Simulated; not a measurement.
# SnLiZnPd, r2SCAN: a self-consistent calculation at fixed positions

Program: an electronic-structure code (development build), plane waves with its own PAW datasets. The cell is a known structure type with other elements put in, then strained and with its atoms displaced. It was generated, and needn't be a real material.

## Input

Lengths are in Å, energies in eV and positions fractional. Keys for the starting density, mixing and convergence are left out.

```yaml
crystal:
  lattice:
    - [0.057287, 3.166825, 3.086118]
    - [3.165092, 0.01271, 3.130696]
    - [3.203764, 3.250076, -0.025963]
  atoms:
    - { symbol: Sn, position: [0.959821, 0.119592, 0.915461] }
    - { symbol: Li, position: [0.724912, 0.772701, 0.756434] }
    - { symbol: Zn, position: [0.530971, 0.448799, 0.488658] }
    - { symbol: Pd, position: [0.169877, 0.31739, 0.285429] }
kpoints:
  mp_grid: { grid: [5, 5, 5], shift: [0.0, 0.0, 0.5] }
magnetization:
  spin_polarized: false
scf:
  occupations: { method: gaussian, width: 0.0204 }
  lower_state_search: "off"
hamiltonian:
  pseudopotentials: { kind: paw }
  xc: r2scan
basis:
  ecutwfc: 500
```

## Result

- Free energy: -16555.6919 eV per cell, -4138.9230 eV per atom (its zero depends on the PAW datasets)
- Energy extrapolated to zero smearing: -16555.6917 eV per cell
- Valence electrons: 47
- k-points at the start of the run: 63
- Spin: not polarised

Electrons near each atom are the smooth valence density's integral over a sphere (radii in Å: Sn 1.40, Li 1.40, Zn 1.40, Pd 1.40). The spheres may overlap, only waves up to 11 Å⁻¹ are summed, and the values aren't ionic charges.

| Atom | Electrons |
|---|---|
| Sn 1 | 12.52 |
| Li 2 | 3.01 |
| Zn 3 | 11.45 |
| Pd 4 | 17.62 |

Long-wave Fourier components of the smooth valence density, as its integral over the cell times exp(-iG·r), in electrons:

| h k l | d, Å | Re | Im |
|---|---|---|---|
| 0 0 1 | 3.704 | -3.99 | -6.88 |
| 1 1 1 | 3.664 | 2.24 | 9.64 |
| 0 1 0 | 3.646 | -7.09 | -19.5 |
| 1 0 0 | 3.577 | 6.10 | -5.39 |
| 1 0 1 | 3.200 | 1.05 | 1.38 |
| 0 1 1 | 3.155 | 4.77 | 9.17 |
| 1 1 0 | 3.121 | 2.05 | -3.96 |
| 1 1 2 | 2.281 | 21.8 | 1.86 |
| 0 1 -1 | 2.260 | 18.6 | -5.91 |
| 1 2 1 | 2.226 | 19.2 | -5.30 |
| 1 -1 0 | 2.213 | 15.7 | 8.79 |
| 1 0 -1 | 2.212 | 20.1 | 2.51 |
| 2 1 1 | 2.210 | 22.0 | 4.87 |
| 1 0 2 | 1.950 | -5.25 | 10.8 |

This state isn't known to be the ground state.
